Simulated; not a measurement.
# MnKCs2F6, PBE: a self-consistent calculation at fixed positions

Program: an electronic-structure code (development build), plane waves with its own PAW datasets. The cell is strained, with displaced atoms. It was generated, and needn't be a real material.

## Input

Lengths are in Å, energies in eV and positions fractional. Keys for the starting density, mixing and convergence are left out.

```yaml
crystal:
  lattice:
    - [-0.022602, 4.519352, 4.565769]
    - [4.476596, -0.004876, 4.548043]
    - [4.531545, 4.556577, -0.059826]
  atoms:
    - { symbol: Mn, position: [0.054065, 0.959245, 0.016068] }
    - { symbol: K, position: [0.495348, 0.492395, 0.503238] }
    - { symbol: Cs, position: [0.256984, 0.261775, 0.239971] }
    - { symbol: Cs, position: [0.760606, 0.688641, 0.756874] }
    - { symbol: F, position: [0.211479, 0.182166, 0.813848] }
    - { symbol: F, position: [0.794863, 0.789983, 0.189491] }
    - { symbol: F, position: [0.748367, 0.195754, 0.210767] }
    - { symbol: F, position: [0.193442, 0.79975, 0.797604] }
    - { symbol: F, position: [0.210605, 0.832585, 0.180642] }
    - { symbol: F, position: [0.803179, 0.181702, 0.821856] }
kpoints:
  mp_grid: { grid: [4, 4, 4], shift: [0.5, 0.5, 0.5] }
magnetization:
  spin_polarized: true
scf:
  occupations: { method: gaussian, width: 0.0477 }
hamiltonian:
  pseudopotentials: { kind: paw }
  xc: pbe
basis:
  ecutwfc: 420
```

## Result

- Free energy: -21634.4402 eV per cell, -2163.4440 eV per atom (its zero depends on the PAW datasets)
- Energy extrapolated to zero smearing: -21634.4402 eV per cell
- Valence electrons: 84
- k-points at the start of the run: 32
- Spin: collinear
- Total spin moment of the cell: about 4.0 μB

Electrons near each atom are the smooth valence density's integral over a sphere (radii in Å: Mn 1.40, K 1.40, Cs 1.40, F 0.96). The spheres may overlap, only waves up to 11 Å⁻¹ are summed, and the values aren't ionic charges. The spin moments are the program's own, from other spheres that don't overlap.

| Atom | Electrons | Spin moment, μB |
|---|---|---|
| Mn 1 | 17.69 | 2.54 |
| K 2 | 7.84 | 0.01 |
| Cs 3 | 6.70 | 0.00 |
| Cs 4 | 6.70 | 0.00 |
| F 5 | 6.78 | 0.07 |
| F 6 | 6.70 | 0.04 |
| F 7 | 6.71 | 0.05 |
| F 8 | 6.79 | 0.10 |
| F 9 | 7.09 | 0.09 |
| F 10 | 6.70 | 0.00 |

Long-wave Fourier components of the smooth valence density, as its integral over the cell times exp(-iG·r), in electrons:

| h k l | d, Å | Re | Im |
|---|---|---|---|
| 0 0 1 | 5.309 | 20.5 | -1.27 |
| 1 0 0 | 5.252 | 14.5 | -3.98 |
| 0 1 0 | 5.224 | 17.2 | 2.47 |
| 1 1 1 | 5.217 | 19.0 | -1.57 |
| 1 1 0 | 4.586 | 22.8 | -0.85 |
| 1 0 1 | 4.540 | 23.1 | -2.52 |
| 0 1 1 | 4.515 | 23.3 | 0.79 |
| 1 0 -1 | 3.245 | 14.6 | -5.16 |
| 0 1 -1 | 3.241 | 17.9 | 4.89 |
| 1 1 2 | 3.213 | 16.2 | -1.79 |
| 2 1 1 | 3.212 | 11.9 | 0.39 |
| 1 2 1 | 3.190 | 14.9 | -1.57 |
| 1 -1 0 | 3.190 | 13.7 | -10.3 |
| 1 1 -1 | 2.781 | 2.27 | -1.37 |

This state isn't known to be the ground state.
